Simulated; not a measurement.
# Cs2Br6Li2, PBE: a self-consistent calculation at fixed positions

Program: an electronic-structure code (development build), plane waves with its own PAW datasets. The cell is a known structure type with other elements put in, at an estimated volume. It was generated, and needn't be a real material.

## Input

Lengths are in Å, energies in eV and positions fractional. Keys for the starting density, mixing and convergence are left out.

```yaml
crystal:
  lattice:
    - [7.584473, 0.0, 0.0]
    - [-3.792237, 6.568351, 0.0]
    - [0.0, 0.0, 6.489399]
  atoms:
    - { symbol: Cs, position: [0.6667, 0.3333, 0.25] }
    - { symbol: Cs, position: [0.3334, 0.6667, 0.75] }
    - { symbol: Br, position: [0.1667, 0.8333, 0.25] }
    - { symbol: Br, position: [0.3334, 0.1667, 0.75] }
    - { symbol: Br, position: [0.1667, 0.3334, 0.25] }
    - { symbol: Br, position: [0.8333, 0.1667, 0.75] }
    - { symbol: Br, position: [0.6666, 0.8333, 0.25] }
    - { symbol: Br, position: [0.8333, 0.6666, 0.75] }
    - { symbol: Li, position: [0.0, 0.0, 0.0] }
    - { symbol: Li, position: [0.0, 0.0, 0.5] }
kpoints:
  mp_grid: { grid: [3, 3, 3], shift: [0.0, 0.0, 0.0] }
magnetization:
  spin_polarized: false
scf:
  occupations: { method: fermi_dirac }
  lower_state_search: "off"
hamiltonian:
  pseudopotentials: { kind: paw }
  xc: pbe
basis:
  ecutwfc: 420
```

## Result

- Free energy: -28462.4290 eV per cell, -2846.2429 eV per atom (its zero depends on the PAW datasets)
- Energy extrapolated to zero smearing: -28462.2302 eV per cell
- Valence electrons: 66
- k-points at the start of the run: 8
- Spin: not polarised

Electrons near each atom are the smooth valence density's integral over a sphere (radii in Å: Cs 1.40, Br 1.40, Li 1.40). The spheres may overlap, only waves up to 11 Å⁻¹ are summed, and the values aren't ionic charges.

| Atom | Electrons |
|---|---|
| Cs 1 | 6.68 |
| Cs 2 | 6.68 |
| Br 3 | 5.98 |
| Br 4 | 5.98 |
| Br 5 | 5.98 |
| Br 6 | 5.98 |
| Br 7 | 5.98 |
| Br 8 | 5.98 |
| Li 9 | 2.59 |
| Li 10 | 2.59 |

Long-wave Fourier components of the smooth valence density, as its integral over the cell times exp(-iG·r), in electrons:

| h k l | d, Å | Re | Im |
|---|---|---|---|
| 0 1 0 | 6.568 | 4.08 | 0.00 |
| 1 0 0 | 6.568 | 4.07 | 0.00 |
| 1 -1 0 | 6.568 | 4.07 | 0.00 |
| 0 1 1 | 4.616 | -0.93 | 0.00 |
| 0 1 -1 | 4.616 | 0.93 | 0.00 |
| 1 0 1 | 4.616 | 0.93 | 0.00 |
| 1 0 -1 | 4.616 | -0.93 | 0.00 |
| 1 -1 1 | 4.616 | -0.93 | 0.00 |
| 1 -1 -1 | 4.616 | 0.93 | 0.00 |
| 1 1 0 | 3.792 | 4.65 | 0.00 |
| 1 -2 0 | 3.792 | 4.65 | 0.00 |
| 2 -1 0 | 3.792 | 4.65 | -0.01 |
| 0 2 0 | 3.284 | -9.77 | 0.00 |
| 2 0 0 | 3.284 | -9.77 | 0.00 |

This state isn't known to be the ground state.
